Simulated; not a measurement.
# Cu4BaCl2, PBEsol: a self-consistent calculation at fixed positions

Program: an electronic-structure code (development build), plane waves with its own PAW datasets. The cell is a known structure type with other elements put in, at an estimated volume. It was generated, and needn't be a real material.

## Input

Lengths are in Å, energies in eV and positions fractional. Keys for the starting density, mixing and convergence are left out.

```yaml
crystal:
  lattice:
    - [2.166423, 3.752353, 0.0]
    - [-2.166423, 3.752353, 0.0]
    - [0.0, -2.501569, 8.348792]
  atoms:
    - { symbol: Cu, position: [0.1438, 0.1438, 0.4314] }
    - { symbol: Cu, position: [0.8562, 0.8562, 0.5686] }
    - { symbol: Cu, position: [0.4423, 0.4423, 0.3269] }
    - { symbol: Cu, position: [0.5577, 0.5577, 0.6731] }
    - { symbol: Ba, position: [0.0, 0.0, 0.0] }
    - { symbol: Cl, position: [0.2436, 0.2436, 0.7308] }
    - { symbol: Cl, position: [0.7564, 0.7564, 0.2692] }
kpoints:
  mp_grid: { grid: [5, 5, 2], shift: [0.0, 0.0, 0.5] }
magnetization:
  spin_polarized: false
scf:
  occupations: { method: gaussian, width: 0.0719 }
  lower_state_search: "off"
hamiltonian:
  pseudopotentials: { kind: paw }
  xc: pbesol
basis:
  ecutwfc: 420
```

## Result

- Free energy: -34339.1358 eV per cell, -4905.5908 eV per atom (its zero depends on the PAW datasets)
- Energy extrapolated to zero smearing: -34339.1295 eV per cell
- Valence electrons: 100
- k-points at the start of the run: 15
- Spin: not polarised

Electrons near each atom are the smooth valence density's integral over a sphere (radii in Å: Cu 1.40, Ba 1.40, Cl 1.28). The spheres may overlap, only waves up to 11 Å⁻¹ are summed, and the values aren't ionic charges.

| Atom | Electrons |
|---|---|
| Cu 1 | 18.36 |
| Cu 2 | 18.36 |
| Cu 3 | 18.35 |
| Cu 4 | 18.35 |
| Ba 5 | 7.39 |
| Cl 6 | 6.21 |
| Cl 7 | 6.21 |

Long-wave Fourier components of the smooth valence density, as its integral over the cell times exp(-iG·r), in electrons:

| h k l | d, Å | Re | Im |
|---|---|---|---|
| 0 0 1 | 8.349 | -43.3 | 0.00 |
| 0 0 2 | 4.174 | -1.31 | 0.00 |
| 0 1 0 | 3.711 | -4.94 | 0.00 |
| 1 0 0 | 3.711 | -4.94 | 0.00 |
| 1 1 -1 | 3.711 | -4.95 | 0.00 |
| 0 1 -1 | 3.595 | 12.2 | 0.00 |
| 1 0 -1 | 3.595 | 12.2 | 0.00 |
| 1 1 0 | 3.595 | 12.2 | 0.00 |
| 0 1 1 | 3.219 | -11.8 | 0.00 |
| 1 0 1 | 3.219 | -11.8 | 0.00 |
| 1 1 -2 | 3.219 | -11.8 | 0.00 |
| 0 1 -2 | 3.003 | 6.00 | 0.00 |
| 1 0 -2 | 3.003 | 6.00 | 0.00 |
| 1 1 1 | 3.003 | 6.00 | 0.00 |

This state isn't known to be the ground state.
